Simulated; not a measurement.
# Sb2Te4V, PBEsol: a self-consistent calculation at fixed positions

Program: an electronic-structure code (development build), plane waves with its own PAW datasets. The cell is a known structure type with other elements put in, at an estimated volume. It was generated, and needn't be a real material.

## Input

Lengths are in Å, energies in eV and positions fractional. Keys for the starting density, mixing and convergence are left out.

```yaml
crystal:
  lattice:
    - [4.21812936, 0.0, 0.0]
    - [-2.10906418, 3.65300763, 0.0]
    - [-2.10906418, 1.21766921, 13.60371044]
  atoms:
    - { symbol: Sb, position: [0.432, 0.568, 0.296] }
    - { symbol: Sb, position: [0.568, 0.432, 0.704] }
    - { symbol: Te, position: [0.146, 0.854, 0.438] }
    - { symbol: Te, position: [0.854, 0.146, 0.562] }
    - { symbol: V, position: [0.0, 0.0, 0.0] }
    - { symbol: Te, position: [0.284, 0.716, 0.852] }
    - { symbol: Te, position: [0.716, 0.284, 0.148] }
kpoints:
  mp_grid: { grid: [5, 5, 2], shift: [0.5, 0.5, 0.0] }
magnetization:
  spin_polarized: false
scf:
  occupations: { method: fermi_dirac, width: 0.0724 }
  lower_state_search: "off"
hamiltonian:
  pseudopotentials: { kind: paw }
  xc: pbesol
basis:
  ecutwfc: 420
```

## Result

- Free energy: -43305.0112 eV per cell, -6186.4302 eV per atom (its zero depends on the PAW datasets)
- Energy extrapolated to zero smearing: -43304.9065 eV per cell
- Valence electrons: 107
- k-points at the start of the run: 18
- Spin: not polarised

Electrons near each atom are the smooth valence density's integral over a sphere (radii in Å: Sb 1.40, Te 1.40, V 1.40). The spheres may overlap, only waves up to 11 Å⁻¹ are summed, and the values aren't ionic charges.

| Atom | Electrons |
|---|---|
| Sb 1 | 12.92 |
| Sb 2 | 12.92 |
| Te 3 | 14.09 |
| Te 4 | 14.09 |
| V 5 | 11.50 |
| Te 6 | 14.01 |
| Te 7 | 14.01 |

Long-wave Fourier components of the smooth valence density, as its integral over the cell times exp(-iG·r), in electrons:

| h k l | d, Å | Re | Im |
|---|---|---|---|
| 0 0 1 | 13.604 | -5.74 | 0.00 |
| 0 0 2 | 6.802 | 1.57 | 0.00 |
| 0 0 3 | 4.535 | -4.91 | 0.00 |
| 0 1 0 | 3.639 | -0.60 | 0.00 |
| 1 -1 -1 | 3.639 | -0.60 | 0.00 |
| 1 0 0 | 3.639 | -0.60 | 0.00 |
| 0 1 1 | 3.596 | -2.71 | 0.00 |
| 1 -1 0 | 3.596 | -2.72 | 0.00 |
| 1 0 -1 | 3.596 | -2.71 | 0.00 |
| 0 1 -1 | 3.439 | 1.99 | 0.00 |
| 1 0 1 | 3.439 | 1.99 | 0.00 |
| 1 -1 -2 | 3.439 | 1.99 | 0.00 |
| 0 0 4 | 3.401 | -0.52 | 0.00 |
| 0 1 2 | 3.334 | -1.37 | 0.00 |

This state isn't known to be the ground state.
